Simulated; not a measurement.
# Cr6Pt2Fe, r2SCAN +U: a self-consistent calculation at fixed positions

Program: an electronic-structure code (development build), plane waves with its own PAW datasets. The cell is a slab in vacuum. It was generated, and needn't be a real material.

## Input

Lengths are in Å, energies in eV and positions fractional. Keys for the starting density, mixing and convergence are left out.

```yaml
crystal:
  lattice:
    - [7.548434, 0.0, 0.0]
    - [-3.967058, -6.220249, 0.0]
    - [0.0, 0.0, 19.20834884]
  atoms:
    - { symbol: Cr, position: [0.996151, 0.297423, 0.53043562] }
    - { symbol: Cr, position: [0.746407, 0.732023, 0.54649875] }
    - { symbol: Cr, position: [0.22958, 0.956182, 0.52999115] }
    - { symbol: Pt, position: [0.662779, 0.33591, 0.54550193] }
    - { symbol: Pt, position: [0.374762, 0.717481, 0.55748409] }
    - { symbol: Fe, position: [0.018543, 0.0124, 0.44251591] }
    - { symbol: Cr, position: [0.049351, 0.619104, 0.47365091] }
    - { symbol: Cr, position: [0.421319, 0.404385, 0.47282176] }
    - { symbol: Cr, position: [0.598626, 0.022869, 0.45269985] }
kpoints:
  mp_grid: { grid: [3, 3, 1], shift: [0.5, 0.0, 0.0] }
magnetization:
  spin_polarized: false
scf:
  occupations: { method: fermi_dirac, width: 0.0956 }
  lower_state_search: "off"
hamiltonian:
  pseudopotentials: { kind: paw }
  xc: r2scan
  hubbard:
    projectors: all-electron-ortho-atomic
    sites:
      - { species: Cr, l: d, u_eff: 2.62 }
      - { species: Fe, l: d, u_eff: 1.04 }
efield:
  axis: 3
  dipole_correction: true
basis:
  ecutwfc: 500
```

## Result

- Free energy: -49814.8030 eV per cell, -5534.9781 eV per atom (its zero depends on the PAW datasets)
- Energy extrapolated to zero smearing: -49814.6675 eV per cell
- Valence electrons: 136
- k-points at the start of the run: 5
- Spin: not polarised

Electrons near each atom are the smooth valence density's integral over a sphere (radii in Å: Cr 1.40, Pt 1.40, Fe 1.40). The spheres may overlap, only waves up to 11 Å⁻¹ are summed, and the values aren't ionic charges.

| Atom | Electrons |
|---|---|
| Cr 1 | 12.91 |
| Cr 2 | 12.81 |
| Cr 3 | 13.10 |
| Pt 4 | 16.92 |
| Pt 5 | 16.87 |
| Fe 6 | 15.18 |
| Cr 7 | 13.04 |
| Cr 8 | 12.80 |
| Cr 9 | 12.66 |

Eigenvalues of the Hubbard occupation matrices (for one spin):

- Cr 1 3d: 0.07 0.17 0.39 0.90 0.93
- Cr 2 3d: 0.08 0.10 0.33 0.93 0.95
- Cr 3 3d: 0.11 0.16 0.49 0.83 0.91
- Fe 6 3d: 0.36 0.44 0.87 0.88 0.91
- Cr 7 3d: 0.08 0.26 0.28 0.89 0.94
- Cr 8 3d: 0.05 0.13 0.29 0.95 0.96
- Cr 9 3d: 0.07 0.14 0.19 0.98 0.98

Long-wave Fourier components of the smooth valence density, as its integral over the cell times exp(-iG·r), in electrons:

| h k l | d, Å | Re | Im |
|---|---|---|---|
| 0 0 1 | 19.208 | -129 | 6.28 |
| 0 0 2 | 9.604 | 111 | -11.4 |
| 1 -1 0 | 6.542 | -5.04 | -4.02 |
| 0 0 3 | 6.403 | -84.4 | 14.6 |
| 1 0 0 | 6.364 | -0.44 | -1.62 |
| 0 1 0 | 6.220 | 2.96 | 4.28 |
| 1 -1 1 | 6.192 | 4.99 | -0.58 |
| 1 -1 -1 | 6.192 | 4.90 | 9.24 |
| 1 0 1 | 6.041 | -1.26 | -4.25 |
| 1 0 -1 | 6.041 | 1.32 | 7.83 |
| 0 1 1 | 5.918 | -6.54 | -11.3 |
| 0 1 -1 | 5.918 | 2.02 | 4.16 |
| 1 -1 2 | 5.407 | -4.95 | 3.67 |
| 1 -1 -2 | 5.407 | -4.46 | -13.9 |

This state isn't known to be the ground state.
